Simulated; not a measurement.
# As4Sc2Rb2, PBE: a self-consistent calculation at fixed positions

Program: an electronic-structure code (development build), plane waves with its own PAW datasets. The cell is a known structure type with other elements put in, then strained and with its atoms displaced. It was generated, and needn't be a real material.

## Input

Lengths are in Å, energies in eV and positions fractional. Keys for the starting density, mixing and convergence are left out.

```yaml
crystal:
  lattice:
    - [3.52875, 0.000159, -0.011978]
    - [-1.764238, 3.099017, 0.001691]
    - [-0.047107, -0.019518, 13.950247]
  atoms:
    - { symbol: As, position: [0.336924, 0.648156, 0.083055] }
    - { symbol: As, position: [0.674127, 0.323832, 0.583221] }
    - { symbol: As, position: [0.336467, 0.66387, 0.415101] }
    - { symbol: As, position: [0.667665, 0.340753, 0.916534] }
    - { symbol: Sc, position: [0.996523, 0.999463, 0.000887] }
    - { symbol: Sc, position: [0.995597, 0.00694, 0.500762] }
    - { symbol: Rb, position: [0.663965, 0.323215, 0.249266] }
    - { symbol: Rb, position: [0.332099, 0.654637, 0.748777] }
kpoints:
  mp_grid: { grid: [6, 6, 2], shift: [0.5, 0.0, 0.0] }
magnetization:
  spin_polarized: false
scf:
  occupations: { method: fermi_dirac, width: 0.1232 }
  lower_state_search: "off"
hamiltonian:
  pseudopotentials: { kind: paw }
  xc: pbe
basis:
  ecutwfc: 420
```

## Result

- Free energy: -30228.0223 eV per cell, -3778.5028 eV per atom (its zero depends on the PAW datasets)
- Energy extrapolated to zero smearing: -30227.9249 eV per cell
- Valence electrons: 100
- k-points at the start of the run: 36
- Spin: not polarised

Electrons near each atom are the smooth valence density's integral over a sphere (radii in Å: As 1.40, Sc 1.40, Rb 1.40). The spheres may overlap, only waves up to 11 Å⁻¹ are summed, and the values aren't ionic charges.

| Atom | Electrons |
|---|---|
| As 1 | 14.52 |
| As 2 | 14.52 |
| As 3 | 14.47 |
| As 4 | 14.48 |
| Sc 5 | 10.70 |
| Sc 6 | 10.69 |
| Rb 7 | 7.63 |
| Rb 8 | 7.63 |

Long-wave Fourier components of the smooth valence density, as its integral over the cell times exp(-iG·r), in electrons:

| h k l | d, Å | Re | Im |
|---|---|---|---|
| 0 0 1 | 13.950 | 0.05 | -0.11 |
| 0 0 2 | 6.975 | 31.9 | -0.21 |
| 0 0 3 | 4.650 | 0.44 | -0.01 |
| 0 0 4 | 3.487 | 1.53 | -0.37 |
| 0 1 0 | 3.099 | -12.8 | -1.38 |
| 1 0 0 | 3.067 | -11.6 | 0.76 |
| 1 -1 0 | 3.067 | -10.6 | 2.06 |
| 0 1 -1 | 3.027 | -11.6 | 0.15 |
| 0 1 1 | 3.023 | 8.47 | 0.46 |
| 1 0 -1 | 3.000 | 9.99 | -0.75 |
| 1 -1 -1 | 2.998 | -8.59 | -0.01 |
| 1 -1 1 | 2.992 | 12.4 | -1.25 |
| 1 0 1 | 2.991 | -10.7 | 0.32 |
| 0 1 -2 | 2.835 | 7.03 | -0.25 |

This state isn't known to be the ground state.
